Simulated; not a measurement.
# PtSn2, a composed functional: a self-consistent calculation at fixed positions

Program: an electronic-structure code (development build), plane waves with its own PAW datasets. The cell is a known structure type with other elements put in, then strained and with its atoms displaced. It was generated, and needn't be a real material.

## Input

Lengths are in Å, energies in eV and positions fractional. Keys for the starting density, mixing and convergence are left out.

```yaml
crystal:
  lattice:
    - [-0.020897, 3.181274, 3.269839]
    - [3.244409, 0.010542, 3.2384]
    - [3.246058, 3.151485, 0.008892]
  atoms:
    - { symbol: Pt, position: [0.935235, 0.071452, 0.987284] }
    - { symbol: Sn, position: [0.251647, 0.266183, 0.242411] }
    - { symbol: Sn, position: [0.762841, 0.754672, 0.756282] }
kpoints:
  mp_grid: { grid: [3, 3, 3], shift: [0, 0, 0] }
magnetization:
  spin_polarized: false
scf:
  occupations: { method: gaussian, width: 0.1978 }
hamiltonian:
  pseudopotentials: { kind: paw }
  xc: { exchange: pbe, correlation: pbe, exx: { coeff: 0.092 } }
basis:
  ecutwfc: 420
```

## Result

The hybrid ran on the mesh above. Its free energy and density were then corrected to a 5×5×5 mesh, by adding the change that a PBE run showed between the two meshes.

- Free energy: -24574.6455 eV per cell, -8191.5485 eV per atom (its zero depends on the PAW datasets)
- Valence electrons: 46
- k-points at the start of the run: 14
- Spin: not polarised

Electrons near each atom are the smooth valence density's integral over a sphere (radii in Å: Pt 1.40, Sn 1.40). The spheres may overlap, only waves up to 11 Å⁻¹ are summed, and the values aren't ionic charges.

| Atom | Electrons |
|---|---|
| Pt 1 | 17.20 |
| Sn 2 | 12.31 |
| Sn 3 | 12.32 |

Long-wave Fourier components of the smooth valence density, as its integral over the cell times exp(-iG·r), in electrons:

| h k l | d, Å | Re | Im |
|---|---|---|---|
| 1 0 0 | 3.751 | 12.6 | 5.15 |
| 1 1 1 | 3.719 | 12.1 | 0.59 |
| 0 0 1 | 3.705 | 13.7 | 1.03 |
| 0 1 0 | 3.703 | 10.9 | -5.58 |
| 0 1 1 | 3.256 | -6.46 | -3.14 |
| 1 1 0 | 3.249 | -5.60 | 1.43 |
| 1 0 1 | 3.161 | -6.87 | 6.01 |
| 1 0 -1 | 2.308 | 20.0 | 1.95 |
| 1 2 1 | 2.292 | 19.4 | -5.27 |
| 2 1 1 | 2.280 | 19.1 | 1.51 |
| 1 -1 0 | 2.275 | 17.3 | 6.13 |
| 1 1 2 | 2.261 | 19.7 | -0.34 |
| 0 1 -1 | 2.252 | 18.6 | -4.71 |
| 1 -1 -1 | 1.967 | 4.00 | 4.27 |

This state isn't known to be the ground state.
